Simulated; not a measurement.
# Ti2Li2Sb2, r2SCAN: a self-consistent calculation at fixed positions

Program: an electronic-structure code (development build), plane waves with its own PAW datasets. The cell is a known structure type with other elements put in, at an estimated volume. It was generated, and needn't be a real material.

## Input

Lengths are in Å, energies in eV and positions fractional. Keys for the starting density, mixing and convergence are left out.

```yaml
crystal:
  lattice:
    - [3.600035, 0.0, 0.0]
    - [0.0, 3.600035, 0.0]
    - [0.0, 0.0, 7.987036]
  atoms:
    - { symbol: Ti, position: [0.25, 0.25, 0.24875] }
    - { symbol: Ti, position: [0.75, 0.75, 0.75125] }
    - { symbol: Li, position: [0.75, 0.25, 0.0] }
    - { symbol: Li, position: [0.25, 0.75, 0.0] }
    - { symbol: Sb, position: [0.25, 0.25, 0.61556] }
    - { symbol: Sb, position: [0.75, 0.75, 0.38444] }
kpoints:
  mp_grid: { grid: [5, 5, 3], shift: [0.5, 0.5, 0.0] }
magnetization:
  spin_polarized: false
scf:
  occupations: { method: fermi_dirac }
  lower_state_search: "off"
hamiltonian:
  pseudopotentials: { kind: paw }
  xc: r2scan
basis:
  ecutwfc: 500
```

## Result

- Free energy: -18415.6549 eV per cell, -3069.2758 eV per atom (its zero depends on the PAW datasets)
- Energy extrapolated to zero smearing: -18415.5547 eV per cell
- Valence electrons: 60
- k-points at the start of the run: 12
- Spin: not polarised

Electrons near each atom are the smooth valence density's integral over a sphere (radii in Å: Ti 1.40, Li 1.40, Sb 1.40). The spheres may overlap, only waves up to 11 Å⁻¹ are summed, and the values aren't ionic charges.

| Atom | Electrons |
|---|---|
| Ti 1 | 10.91 |
| Ti 2 | 10.91 |
| Li 3 | 2.95 |
| Li 4 | 2.95 |
| Sb 5 | 13.35 |
| Sb 6 | 13.35 |

Long-wave Fourier components of the smooth valence density, as its integral over the cell times exp(-iG·r), in electrons:

| h k l | d, Å | Re | Im |
|---|---|---|---|
| 0 0 1 | 7.987 | -14.9 | 0.00 |
| 0 0 2 | 3.994 | -10.8 | 0.00 |
| 0 1 1 | 3.282 | -2.83 | 0.00 |
| 0 1 -1 | 3.282 | 2.83 | 0.00 |
| 1 0 1 | 3.282 | -2.83 | 0.00 |
| 1 0 -1 | 3.282 | 2.83 | 0.00 |
| 0 1 2 | 2.674 | -16.0 | 0.00 |
| 0 1 -2 | 2.674 | 16.0 | 0.00 |
| 1 0 2 | 2.674 | -16.0 | 0.00 |
| 1 0 -2 | 2.674 | 16.0 | 0.00 |
| 0 0 3 | 2.662 | 12.7 | 0.00 |
| 1 1 0 | 2.546 | -24.5 | 0.00 |
| 1 -1 0 | 2.546 | 24.5 | 0.00 |
| 1 1 1 | 2.425 | 14.0 | 0.00 |

This state isn't known to be the ground state.
